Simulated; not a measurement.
# Co4As8, revPBE +U: a self-consistent calculation at fixed positions

Program: an electronic-structure code (development build), plane waves with its own PAW datasets. The cell matches entry 9009908 of the Crystallography Open Database, at 0.964 times its volume per atom.

## Input

Lengths are in Å, energies in eV and positions fractional. Keys for the starting density, mixing and convergence are left out.

```yaml
crystal:
  lattice:
    - [5.8385221, 0.0, 0.0]
    - [0.0, 5.7964416, 0.0]
    - [-2.62008446, 0.0, 5.27073161]
  atoms:
    - { symbol: Co, position: [0.2723, 0.0031, 0.2832] }
    - { symbol: Co, position: [0.7277, 0.5031, 0.2168] }
    - { symbol: Co, position: [0.7277, 0.9969, 0.7168] }
    - { symbol: Co, position: [0.2723, 0.4969, 0.7832] }
    - { symbol: As, position: [0.3411, 0.3655, 0.1752] }
    - { symbol: As, position: [0.6589, 0.8655, 0.3248] }
    - { symbol: As, position: [0.6589, 0.6345, 0.8248] }
    - { symbol: As, position: [0.3411, 0.1345, 0.6752] }
    - { symbol: As, position: [0.1555, 0.6344, 0.3642] }
    - { symbol: As, position: [0.8445, 0.1344, 0.1358] }
    - { symbol: As, position: [0.8445, 0.3656, 0.6358] }
    - { symbol: As, position: [0.1555, 0.8656, 0.8642] }
kpoints:
  mp_grid: { grid: [4, 3, 4], shift: [0.5, 0.5, 0.0] }
magnetization:
  spin_polarized: false
scf:
  occupations: { method: methfessel_paxton, width: 0.0802 }
hamiltonian:
  pseudopotentials: { kind: paw }
  xc: revpbe
  hubbard: { projectors: atomic, sites: [{ species: Co, l: d, u_eff: 5.75 }] }
basis:
  ecutwfc: 420
```

## Result

- Free energy: -59390.2974 eV per cell, -4949.1914 eV per atom (its zero depends on the PAW datasets)
- Energy extrapolated to zero smearing: -59390.2974 eV per cell
- Valence electrons: 188
- k-points at the start of the run: 16
- Spin: not polarised

Electrons near each atom are the smooth valence density's integral over a sphere (radii in Å: Co 1.39, As 1.40). The spheres may overlap, only waves up to 11 Å⁻¹ are summed, and the values aren't ionic charges.

| Atom | Electrons |
|---|---|
| Co 1 | 17.47 |
| Co 2 | 17.47 |
| Co 3 | 17.47 |
| Co 4 | 17.47 |
| As 5 | 14.33 |
| As 6 | 14.33 |
| As 7 | 14.33 |
| As 8 | 14.33 |
| As 9 | 14.24 |
| As 10 | 14.24 |
| As 11 | 14.24 |
| As 12 | 14.24 |

Eigenvalues of the Hubbard occupation matrices (for one spin):

- Co 1 3d: 0.73 0.76 0.91 0.94 0.94
- Co 2 3d: 0.73 0.76 0.91 0.94 0.94
- Co 3 3d: 0.73 0.76 0.91 0.94 0.94
- Co 4 3d: 0.73 0.76 0.91 0.94 0.94

Long-wave Fourier components of the smooth valence density, as its integral over the cell times exp(-iG·r), in electrons:

| h k l | d, Å | Re | Im |
|---|---|---|---|
| 1 0 0 | 5.228 | -7.63 | 0.00 |
| 0 1 1 | 3.900 | -5.45 | 0.00 |
| 0 1 -1 | 3.900 | -5.45 | 0.00 |
| 1 1 0 | 3.882 | -1.49 | 0.00 |
| 1 -1 0 | 3.882 | 1.49 | 0.00 |
| 1 1 -1 | 3.779 | 33.1 | 0.00 |
| 1 -1 -1 | 3.779 | 33.1 | 0.00 |
| 1 0 -2 | 2.937 | -9.82 | 0.00 |
| 0 2 0 | 2.898 | 40.7 | 0.00 |
| 1 1 1 | 2.725 | 4.16 | 0.00 |
| 1 -1 1 | 2.725 | 4.16 | 0.00 |
| 0 0 2 | 2.635 | -70.0 | 0.00 |
| 1 1 -2 | 2.620 | 14.5 | 0.00 |
| 1 -1 -2 | 2.620 | -14.5 | 0.00 |

This state isn't known to be the ground state.
